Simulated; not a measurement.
# YAs, PBE0: a self-consistent calculation at fixed positions

Program: an electronic-structure code (development build), plane waves with its own PAW datasets. The cell is a known structure type with other elements put in, at an estimated volume. It was generated, and needn't be a real material.

## Input

Lengths are in Å, energies in eV and positions fractional. Keys for the starting density, mixing and convergence are left out.

```yaml
crystal:
  lattice:
    - [0.0, 2.917701, 2.917701]
    - [2.917701, 0.0, 2.917701]
    - [2.917701, 2.917701, 0.0]
  atoms:
    - { symbol: "Y", position: [0.0, 0.0, 0.0] }
    - { symbol: As, position: [0.5, 0.5, 0.5] }
kpoints:
  mp_grid: { grid: [3, 3, 3], shift: [0, 0, 0] }
magnetization:
  spin_polarized: false
scf:
  occupations: { method: fermi_dirac }
hamiltonian:
  pseudopotentials: { kind: paw }
  xc: pbe0
basis:
  ecutwfc: 420
```

## Result

The hybrid ran on the mesh above. Its free energy and density were then corrected to a 5×5×5 mesh, by adding the change that a PBE run showed between the two meshes.

- Free energy: -8711.5120 eV per cell, -4355.7560 eV per atom (its zero depends on the PAW datasets)
- Valence electrons: 26
- k-points at the start of the run: 4
- Spin: not polarised

Electrons near each atom are the smooth valence density's integral over a sphere (radii in Å: Y 1.40, As 1.40). The spheres may overlap, only waves up to 11 Å⁻¹ are summed, and the values aren't ionic charges.

| Atom | Electrons |
|---|---|
| Y 1 | 8.80 |
| As 2 | 14.27 |

Long-wave Fourier components of the smooth valence density, as its integral over the cell times exp(-iG·r), in electrons:

| h k l | d, Å | Re | Im |
|---|---|---|---|
| 0 0 1 | 3.369 | -5.03 | 0.00 |
| 0 1 0 | 3.369 | -5.03 | 0.00 |
| 1 0 0 | 3.369 | -5.03 | 0.00 |
| 1 1 1 | 3.369 | -5.03 | 0.00 |
| 0 1 1 | 2.918 | 14.9 | 0.00 |
| 1 0 1 | 2.918 | 14.9 | 0.00 |
| 1 1 0 | 2.918 | 14.9 | 0.00 |
| 0 1 -1 | 2.063 | 10.3 | 0.00 |
| 1 0 -1 | 2.063 | 10.3 | 0.00 |
| 1 1 2 | 2.063 | 10.3 | 0.00 |
| 1 -1 0 | 2.063 | 10.3 | 0.00 |
| 1 2 1 | 2.063 | 10.3 | 0.00 |
| 2 1 1 | 2.063 | 10.3 | 0.00 |
| 0 1 2 | 1.759 | -4.00 | 0.00 |

This state isn't known to be the ground state.
